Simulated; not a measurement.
# Si6C6, r2SCAN: a self-consistent calculation at fixed positions

Program: an electronic-structure code (development build), plane waves with its own PAW datasets. The cell matches entry 3000243 of the Crystallography Open Database, at 1.008 times its volume per atom.

## Input

Lengths are in Å, energies in eV and positions fractional. Keys for the starting density, mixing and convergence are left out.

```yaml
crystal:
  lattice:
    - [3.085992, 0.0, 0.0]
    - [1.542996, -2.6746, 0.0]
    - [0.0, 0.0, -15.162149]
  atoms:
    - { symbol: Si, position: [0.8327, 0.3346, 0.142] }
    - { symbol: Si, position: [0.1673, 0.6654, 0.642] }
    - { symbol: Si, position: [0.4993, 0.0014, 0.4759] }
    - { symbol: Si, position: [0.5007, 0.9986, 0.9759] }
    - { symbol: Si, position: [0.1643, 0.6714, 0.30876] }
    - { symbol: Si, position: [0.8357, 0.3286, 0.80876] }
    - { symbol: C, position: [0.504, 0.992, 0.3497] }
    - { symbol: C, position: [0.496, 0.008, 0.8497] }
    - { symbol: C, position: [0.84, 0.32, 0.0183] }
    - { symbol: C, position: [0.16, 0.68, 0.5183] }
    - { symbol: C, position: [0.171, 0.658, 0.1832] }
    - { symbol: C, position: [0.829, 0.342, 0.6832] }
kpoints:
  mp_grid: { grid: [7, 7, 2], shift: [0.0, 0.5, 0.0] }
magnetization:
  spin_polarized: false
scf:
  occupations: { method: fermi_dirac }
  lower_state_search: "off"
hamiltonian:
  pseudopotentials: { kind: paw }
  xc: r2scan
basis:
  ecutwfc: 500
```

## Result

- Free energy: -5347.9334 eV per cell, -445.6611 eV per atom (its zero depends on the PAW datasets)
- Energy extrapolated to zero smearing: -5347.9334 eV per cell
- Valence electrons: 48
- k-points at the start of the run: 32
- Spin: not polarised

Electrons near each atom are the smooth valence density's integral over a sphere (radii in Å: Si 1.40, C 1.06). The spheres may overlap, only waves up to 11 Å⁻¹ are summed, and the values aren't ionic charges.

| Atom | Electrons |
|---|---|
| Si 1 | 4.53 |
| Si 2 | 4.53 |
| Si 3 | 4.45 |
| Si 4 | 4.45 |
| Si 5 | 4.49 |
| Si 6 | 4.49 |
| C 7 | 4.27 |
| C 8 | 4.27 |
| C 9 | 4.28 |
| C 10 | 4.28 |
| C 11 | 4.27 |
| C 12 | 4.27 |

Long-wave Fourier components of the smooth valence density, as the integral over the cell of the density times exp(-iG·r), in electrons:

| h k l | d, Å | Re | Im |
|---|---|---|---|
| 0 0 2 | 7.581 | -0.05 | -0.21 |
| 0 0 4 | 3.791 | -0.08 | -0.32 |
| 0 1 0 | 2.675 | 0.14 | 0.00 |
| 1 0 0 | 2.673 | 0.07 | 0.00 |
| 1 1 0 | 2.673 | 0.07 | 0.00 |
| 0 1 1 | 2.634 | 3.33 | -3.74 |
| 0 1 -1 | 2.634 | -3.33 | -3.74 |
| 1 0 1 | 2.632 | -3.24 | 3.20 |
| 1 0 -1 | 2.632 | 3.24 | 3.20 |
| 1 1 1 | 2.632 | 3.24 | -3.20 |
| 1 1 -1 | 2.632 | -3.24 | -3.20 |
| 0 0 6 | 2.527 | 12.1 | -4.90 |
| 0 1 2 | 2.522 | 0.04 | 6.59 |
| 0 1 -2 | 2.522 | 0.04 | -6.59 |

This state isn't known to be the ground state.
